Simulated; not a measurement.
# TbSn6Mn6, PBEsol: a self-consistent calculation at fixed positions

Program: an electronic-structure code (development build), plane waves with its own PAW datasets. The cell is strained, with displaced atoms. It was generated, and needn't be a real material.

## Input

Lengths are in Å, energies in eV and positions fractional. Keys for the starting density, mixing and convergence are left out.

```yaml
crystal:
  lattice:
    - [2.684639, 4.644151, 0.036467]
    - [-2.838966, 4.733252, 0.020723]
    - [0.025688, 0.053875, 8.891835]
  atoms:
    - { symbol: Tb, position: [0.032516, 0.934085, 0.972594] }
    - { symbol: Sn, position: [0.358341, 0.318878, 0.496658] }
    - { symbol: Sn, position: [0.679893, 0.659087, 0.490986] }
    - { symbol: Sn, position: [0.364065, 0.331203, 0.009822] }
    - { symbol: Sn, position: [0.705372, 0.670584, 0.009423] }
    - { symbol: Sn, position: [0.067863, 0.990297, 0.643448] }
    - { symbol: Sn, position: [0.996703, 0.026419, 0.322713] }
    - { symbol: Mn, position: [0.439896, 0.492028, 0.767306] }
    - { symbol: Mn, position: [0.499827, 0.984417, 0.758979] }
    - { symbol: Mn, position: [0.975756, 0.501322, 0.776549] }
    - { symbol: Mn, position: [0.000147, 0.511109, 0.245323] }
    - { symbol: Mn, position: [0.484345, 0.987793, 0.268513] }
    - { symbol: Mn, position: [0.506568, 0.49323, 0.243416] }
kpoints:
  mp_grid: { grid: [4, 4, 2], shift: [0.0, 0.0, 0.0] }
magnetization:
  spin_polarized: false
scf:
  occupations: { method: fermi_dirac }
  lower_state_search: "off"
hamiltonian:
  pseudopotentials: { kind: paw }
  xc: pbesol
basis:
  ecutwfc: 420
```

## Result

- Free energy: -68740.8297 eV per cell, -5287.7561 eV per atom (its zero depends on the PAW datasets)
- Energy extrapolated to zero smearing: -68740.0878 eV per cell
- Valence electrons: 193
- k-points at the start of the run: 20
- Spin: not polarised

Electrons near each atom are the smooth valence density's integral over a sphere (radii in Å: Tb 1.40, Sn 1.40, Mn 1.40). The spheres may overlap, only waves up to 11 Å⁻¹ are summed, and the values aren't ionic charges.

| Atom | Electrons |
|---|---|
| Tb 1 | 17.04 |
| Sn 2 | 12.39 |
| Sn 3 | 12.40 |
| Sn 4 | 12.60 |
| Sn 5 | 12.63 |
| Sn 6 | 12.40 |
| Sn 7 | 12.40 |
| Mn 8 | 14.63 |
| Mn 9 | 14.55 |
| Mn 10 | 14.59 |
| Mn 11 | 14.65 |
| Mn 12 | 14.68 |
| Mn 13 | 14.64 |

Long-wave Fourier components of the smooth valence density, as its integral over the cell times exp(-iG·r), in electrons:

| h k l | d, Å | Re | Im |
|---|---|---|---|
| 0 0 1 | 8.891 | 7.77 | -1.21 |
| 0 1 0 | 4.827 | -11.1 | 6.44 |
| 1 0 0 | 4.691 | -10.8 | -7.26 |
| 1 1 0 | 4.687 | -12.5 | 1.75 |
| 0 0 2 | 4.446 | -26.7 | 11.6 |
| 0 1 1 | 4.244 | -5.24 | 9.29 |
| 0 1 -1 | 4.240 | -0.89 | 4.31 |
| 1 0 1 | 4.168 | 12.6 | 2.48 |
| 1 1 1 | 4.167 | 0.13 | 9.08 |
| 1 0 -1 | 4.130 | -0.38 | -1.51 |
| 1 1 -1 | 4.125 | 5.09 | 7.47 |
| 0 1 2 | 3.272 | 7.22 | 5.06 |
| 0 1 -2 | 3.268 | 8.82 | 1.32 |
| 1 1 2 | 3.245 | 6.57 | 3.67 |

This state isn't known to be the ground state.
